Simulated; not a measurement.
# F6MgPd, RPBE: a self-consistent calculation at fixed positions

Program: an electronic-structure code (development build), plane waves with its own PAW datasets. The cell matches entry 1537398 of the Crystallography Open Database, at 1.022 times its volume per atom.

## Input

Lengths are in Å, energies in eV and positions fractional. Keys for the starting density, mixing and convergence are left out.

```yaml
crystal:
  lattice:
    - [2.508342, 4.344569, 0.0]
    - [-2.508342, 4.344569, 0.0]
    - [0.0, -2.896379, 4.526429]
  atoms:
    - { symbol: F, position: [0.244, 0.624, 0.775] }
    - { symbol: F, position: [0.907, 0.244, 0.775] }
    - { symbol: F, position: [0.624, 0.907, 0.775] }
    - { symbol: F, position: [0.756, 0.376, 0.225] }
    - { symbol: F, position: [0.093, 0.756, 0.225] }
    - { symbol: F, position: [0.376, 0.093, 0.225] }
    - { symbol: Mg, position: [0.5, 0.5, 0.5] }
    - { symbol: Pd, position: [0.0, 0.0, 0.0] }
kpoints:
  mp_grid: { grid: [4, 4, 4], shift: [0.0, 0.0, 0.0] }
magnetization:
  spin_polarized: false
scf:
  occupations: { method: fermi_dirac, width: 0.034 }
  lower_state_search: "off"
hamiltonian:
  pseudopotentials: { kind: paw }
  xc: rpbe
basis:
  ecutwfc: 420
```

## Result

- Free energy: -13769.5229 eV per cell, -1721.1904 eV per atom (its zero depends on the PAW datasets)
- Energy extrapolated to zero smearing: -13769.5229 eV per cell
- Valence electrons: 70
- k-points at the start of the run: 14
- Spin: not polarised

Electrons near each atom are the smooth valence density's integral over a sphere (radii in Å: F 0.96, Mg 1.40, Pd 1.40). The spheres may overlap, only waves up to 11 Å⁻¹ are summed, and the values aren't ionic charges.

| Atom | Electrons |
|---|---|
| F 1 | 6.76 |
| F 2 | 6.76 |
| F 3 | 6.76 |
| F 4 | 6.76 |
| F 5 | 6.76 |
| F 6 | 6.76 |
| Mg 7 | 9.22 |
| Pd 8 | 18.68 |

Long-wave Fourier components of the smooth valence density, as its integral over the cell times exp(-iG·r), in electrons:

| h k l | d, Å | Re | Im |
|---|---|---|---|
| 0 0 1 | 4.526 | 12.1 | 0.00 |
| 1 1 -1 | 4.138 | 7.79 | 0.00 |
| 0 1 0 | 4.138 | 7.79 | 0.00 |
| 1 0 0 | 4.138 | 7.79 | 0.00 |
| 1 1 0 | 3.659 | 23.6 | 0.00 |
| 1 0 -1 | 3.659 | 23.6 | 0.00 |
| 0 1 -1 | 3.659 | 23.6 | 0.00 |
| 1 1 -2 | 2.675 | 14.6 | 0.00 |
| 0 1 1 | 2.675 | 14.6 | 0.00 |
| 1 0 1 | 2.675 | 14.6 | 0.00 |
| 1 2 -1 | 2.508 | 2.05 | 0.00 |
| 2 1 -1 | 2.508 | 2.05 | 0.00 |
| 1 -1 0 | 2.508 | 2.05 | 0.00 |
| 1 1 1 | 2.303 | 1.89 | 0.00 |

This state isn't known to be the ground state.
